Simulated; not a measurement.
# EuRhAl4Sb2, PBE: a self-consistent calculation at fixed positions

Program: an electronic-structure code (development build), plane waves with its own PAW datasets. The cell is a known structure type with other elements put in, then strained and with its atoms displaced. It was generated, and needn't be a real material.

## Input

Lengths are in Å, energies in eV and positions fractional. Keys for the starting density, mixing and convergence are left out.

```yaml
crystal:
  lattice:
    - [4.385944, 0.018195, 0.037436]
    - [0.018195, 4.339136, -0.044294]
    - [0.074308, -0.08792, 8.601504]
  atoms:
    - { symbol: Eu, position: [0.0007, 0.989564, 0.500136] }
    - { symbol: Rh, position: [0.996519, 0.98178, 0.002104] }
    - { symbol: Al, position: [0.982113, 0.50515, 0.164864] }
    - { symbol: Al, position: [0.508914, 0.002602, 0.181122] }
    - { symbol: Al, position: [0.024049, 0.503906, 0.825695] }
    - { symbol: Al, position: [0.485215, 0.006979, 0.838619] }
    - { symbol: Sb, position: [0.49111, 0.529005, 0.350691] }
    - { symbol: Sb, position: [0.500651, 0.518975, 0.644129] }
kpoints:
  mp_grid: { grid: [4, 4, 2], shift: [0.0, 0.0, 0.0] }
magnetization:
  spin_polarized: false
scf:
  occupations: { method: fermi_dirac }
  lower_state_search: "off"
hamiltonian:
  pseudopotentials: { kind: paw }
  xc: pbe
basis:
  ecutwfc: 420
```

## Result

- Free energy: -30283.7712 eV per cell, -3785.4714 eV per atom (its zero depends on the PAW datasets)
- Energy extrapolated to zero smearing: -30283.3682 eV per cell
- Valence electrons: 76
- k-points at the start of the run: 20
- Spin: not polarised

Electrons near each atom are the smooth valence density's integral over a sphere (radii in Å: Eu 1.40, Rh 1.40, Al 1.40, Sb 1.40). The spheres may overlap, only waves up to 11 Å⁻¹ are summed, and the values aren't ionic charges.

| Atom | Electrons |
|---|---|
| Eu 1 | 14.81 |
| Rh 2 | 16.40 |
| Al 3 | 2.15 |
| Al 4 | 2.17 |
| Al 5 | 2.14 |
| Al 6 | 2.11 |
| Sb 7 | 13.52 |
| Sb 8 | 13.48 |

Long-wave Fourier components of the smooth valence density, as its integral over the cell times exp(-iG·r), in electrons:

| h k l | d, Å | Re | Im |
|---|---|---|---|
| 0 0 1 | 8.599 | -11.5 | -0.55 |
| 1 0 0 | 4.385 | 3.44 | -0.46 |
| 0 1 0 | 4.338 | 3.56 | 5.83 |
| 0 0 2 | 4.300 | 17.0 | -0.48 |
| 1 0 1 | 3.934 | 14.0 | 0.77 |
| 0 1 -1 | 3.906 | 13.2 | -1.09 |
| 1 0 -1 | 3.880 | 14.1 | 0.48 |
| 0 1 1 | 3.842 | 14.3 | -1.36 |
| 1 1 0 | 3.098 | 36.6 | -0.07 |
| 1 0 2 | 3.097 | 26.6 | 0.12 |
| 0 1 -2 | 3.086 | 26.0 | 1.12 |
| 1 -1 0 | 3.071 | 36.3 | 1.39 |
| 1 0 -2 | 3.044 | 24.7 | 0.60 |
| 0 1 2 | 3.023 | 24.6 | 1.20 |

This state isn't known to be the ground state.
